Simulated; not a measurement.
# Sn2W2F12, PBE: a self-consistent calculation at fixed positions

Program: an electronic-structure code (development build), plane waves with its own PAW datasets. The cell is a known structure type with other elements put in, then strained and with its atoms displaced. It was generated, and needn't be a real material.

## Input

Lengths are in Å, energies in eV and positions fractional. Keys for the starting density, mixing and convergence are left out.

```yaml
crystal:
  lattice:
    - [6.510002, 0.129801, -0.013918]
    - [0.103071, 5.186024, -0.088033]
    - [-2.840068, -0.163275, 6.277685]
  atoms:
    - { symbol: Sn, position: [0.740591, 0.039662, 0.259367] }
    - { symbol: Sn, position: [0.233198, 0.008666, 0.74329] }
    - { symbol: W, position: [0.731402, 0.502067, 0.7502] }
    - { symbol: W, position: [0.249148, 0.504192, 0.26249] }
    - { symbol: F, position: [0.683899, 0.209365, 0.920183] }
    - { symbol: F, position: [0.826961, 0.183464, 0.578032] }
    - { symbol: F, position: [0.316744, 0.804227, 0.089188] }
    - { symbol: F, position: [0.178123, 0.786543, 0.404281] }
    - { symbol: F, position: [0.922102, 0.687778, 0.035938] }
    - { symbol: F, position: [0.577262, 0.688424, 0.461804] }
    - { symbol: F, position: [0.088458, 0.313068, 0.969024] }
    - { symbol: F, position: [0.414675, 0.311408, 0.519869] }
    - { symbol: F, position: [0.511393, 0.682129, 0.808108] }
    - { symbol: F, position: [0.986631, 0.702112, 0.708113] }
    - { symbol: F, position: [0.484699, 0.325543, 0.204211] }
    - { symbol: F, position: [0.007398, 0.319249, 0.306635] }
kpoints:
  mp_grid: { grid: [3, 4, 3], shift: [0.5, 0.0, 0.5] }
magnetization:
  spin_polarized: false
scf:
  occupations: { method: fermi_dirac }
  lower_state_search: "off"
hamiltonian:
  pseudopotentials: { kind: paw }
  xc: pbe
basis:
  ecutwfc: 420
```

## Result

- Free energy: -42518.0195 eV per cell, -2657.3762 eV per atom (its zero depends on the PAW datasets)
- Energy extrapolated to zero smearing: -42517.8101 eV per cell
- Valence electrons: 140
- k-points at the start of the run: 19
- Spin: not polarised

Electrons near each atom are the smooth valence density's integral over a sphere (radii in Å: Sn 1.40, W 1.40, F 0.96). The spheres may overlap, only waves up to 11 Å⁻¹ are summed, and the values aren't ionic charges.

| Atom | Electrons |
|---|---|
| Sn 1 | 12.10 |
| Sn 2 | 11.91 |
| W 3 | 12.59 |
| W 4 | 12.89 |
| F 5 | 6.71 |
| F 6 | 6.73 |
| F 7 | 6.68 |
| F 8 | 6.79 |
| F 9 | 6.73 |
| F 10 | 6.73 |
| F 11 | 6.72 |
| F 12 | 6.77 |
| F 13 | 6.80 |
| F 14 | 6.71 |
| F 15 | 6.80 |
| F 16 | 6.75 |

Long-wave Fourier components of the smooth valence density, as its integral over the cell times exp(-iG·r), in electrons:

| h k l | d, Å | Re | Im |
|---|---|---|---|
| 0 0 1 | 6.269 | -1.69 | -1.85 |
| 1 0 0 | 5.924 | -0.12 | -0.64 |
| 1 0 -1 | 5.618 | 15.3 | -0.78 |
| 0 1 0 | 5.181 | -11.7 | -2.12 |
| 0 1 -1 | 4.062 | 5.74 | -0.71 |
| 1 1 0 | 3.944 | 12.6 | 0.93 |
| 0 1 1 | 3.929 | -7.41 | 2.35 |
| 1 1 -1 | 3.910 | -40.9 | -0.88 |
| 1 -1 0 | 3.858 | -7.29 | 0.32 |
| 1 -1 -1 | 3.715 | -39.4 | -9.31 |
| 1 0 1 | 3.623 | -5.07 | 1.51 |
| 1 0 -2 | 3.415 | 0.65 | 1.71 |
| 2 0 -1 | 3.246 | -2.26 | -1.57 |
| 0 0 2 | 3.134 | -18.3 | 4.07 |

This state isn't known to be the ground state.
